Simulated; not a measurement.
# KBr, PBE: a self-consistent calculation at fixed positions

Program: an electronic-structure code (development build), plane waves with its own PAW datasets. The cell is a known structure type with other elements put in, then strained and with its atoms displaced. It was generated, and needn't be a real material.

## Input

Lengths are in Å, energies in eV and positions fractional. Keys for the starting density, mixing and convergence are left out.

```yaml
crystal:
  lattice:
    - [0.001871, 3.246962, 3.235007]
    - [3.254894, -0.034334, 3.271212]
    - [3.259507, 3.28778, -0.038947]
  atoms:
    - { symbol: K, position: [0.018108, 0.990175, 0.974458] }
    - { symbol: Br, position: [0.527147, 0.426611, 0.501618] }
kpoints:
  mp_grid: { grid: [5, 5, 5], shift: [0.0, 0.5, 0.5] }
magnetization:
  spin_polarized: false
scf:
  occupations: { method: fermi_dirac }
  lower_state_search: "off"
hamiltonian:
  pseudopotentials: { kind: paw }
  xc: pbe
basis:
  ecutwfc: 420
```

## Result

- Free energy: -4324.4418 eV per cell, -2162.2209 eV per atom (its zero depends on the PAW datasets)
- Energy extrapolated to zero smearing: -4324.4418 eV per cell
- Valence electrons: 16
- k-points at the start of the run: 63
- Spin: not polarised

Electrons near each atom are the smooth valence density's integral over a sphere (radii in Å: K 1.40, Br 1.40). The spheres may overlap, only waves up to 11 Å⁻¹ are summed, and the values aren't ionic charges.

| Atom | Electrons |
|---|---|
| K 1 | 7.84 |
| Br 2 | 6.12 |

Long-wave Fourier components of the smooth valence density, as its integral over the cell times exp(-iG·r), in electrons:

| h k l | d, Å | Re | Im |
|---|---|---|---|
| 0 0 1 | 3.809 | 1.81 | 1.01 |
| 0 1 0 | 3.802 | 2.31 | -1.48 |
| 1 1 1 | 3.750 | 2.03 | -0.48 |
| 1 0 0 | 3.747 | 1.93 | 0.01 |
| 1 0 1 | 3.284 | 8.80 | -0.36 |
| 1 1 0 | 3.272 | 8.68 | 0.69 |
| 0 1 1 | 3.256 | 8.31 | 2.66 |
| 0 1 -1 | 2.345 | 5.15 | 0.31 |
| 1 1 2 | 2.314 | 5.01 | 1.38 |
| 1 -1 0 | 2.310 | 4.84 | -1.50 |
| 1 0 -1 | 2.309 | 5.01 | -1.24 |
| 1 2 1 | 2.307 | 4.73 | 1.60 |
| 2 1 1 | 2.292 | 5.08 | 0.13 |
| 1 0 2 | 1.992 | 2.18 | 0.74 |

This state isn't known to be the ground state.
